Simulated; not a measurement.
# Sr2Zn4, HSE06: a self-consistent calculation at fixed positions

Program: an electronic-structure code (development build), plane waves with its own PAW datasets. The cell is a known structure type with other elements put in, then strained and with its atoms displaced. It was generated, and needn't be a real material.

## Input

Lengths are in Å, energies in eV and positions fractional. Keys for the starting density, mixing and convergence are left out.

```yaml
crystal:
  lattice:
    - [-2.175214, 3.54818, 4.106497]
    - [4.629108, 0.087364, 0.080943]
    - [2.315046, 3.499214, -3.979291]
  atoms:
    - { symbol: Sr, position: [0.30629, 0.053418, 0.201808] }
    - { symbol: Sr, position: [0.698808, 0.970288, 0.792252] }
    - { symbol: Zn, position: [0.887848, 0.342641, 0.206614] }
    - { symbol: Zn, position: [0.297809, 0.353183, 0.606552] }
    - { symbol: Zn, position: [0.104184, 0.664136, 0.777867] }
    - { symbol: Zn, position: [0.707904, 0.644354, 0.399872] }
kpoints:
  mp_grid: { grid: [2, 3, 3], shift: [0, 0, 0] }
magnetization:
  spin_polarized: false
scf:
  occupations: { method: cold, width: 0.0168 }
hamiltonian:
  pseudopotentials: { kind: paw }
  xc: hse06
basis:
  ecutwfc: 420
```

## Result

The hybrid ran on the mesh above. Its free energy and density were then corrected to a 4×5×4 mesh, by adding the change that a PBE run showed between the two meshes.

- Free energy: -20370.1485 eV per cell, -3395.0247 eV per atom (its zero depends on the PAW datasets)
- Valence electrons: 68
- k-points at the start of the run: 10
- Spin: not polarised

Electrons near each atom are the smooth valence density's integral over a sphere (radii in Å: Sr 1.40, Zn 1.40). The spheres may overlap, only waves up to 11 Å⁻¹ are summed, and the values aren't ionic charges.

| Atom | Electrons |
|---|---|
| Sr 1 | 8.11 |
| Sr 2 | 8.12 |
| Zn 3 | 11.17 |
| Zn 4 | 11.22 |
| Zn 5 | 11.20 |
| Zn 6 | 11.24 |

Long-wave Fourier components of the smooth valence density, as its integral over the cell times exp(-iG·r), in electrons:

| h k l | d, Å | Re | Im |
|---|---|---|---|
| 1 0 0 | 5.422 | 5.64 | 0.61 |
| 0 0 1 | 5.244 | -8.01 | 0.65 |
| 0 1 0 | 4.082 | -10.4 | -0.77 |
| 1 0 -1 | 4.080 | -5.47 | -0.17 |
| 1 -1 -1 | 3.967 | -8.89 | 0.55 |
| 0 1 1 | 3.934 | 0.67 | -0.74 |
| 1 -1 0 | 3.800 | -1.17 | -1.35 |
| 1 0 1 | 3.520 | 18.2 | 0.47 |
| 1 1 0 | 2.901 | -12.7 | 0.54 |
| 0 1 -1 | 2.794 | 15.9 | -1.20 |
| 2 -1 -1 | 2.768 | -14.2 | 0.18 |
| 1 -1 -2 | 2.767 | 14.8 | -0.51 |
| 1 1 1 | 2.735 | -23.1 | -0.25 |
| 2 0 0 | 2.711 | -16.5 | 0.86 |

This state isn't known to be the ground state.
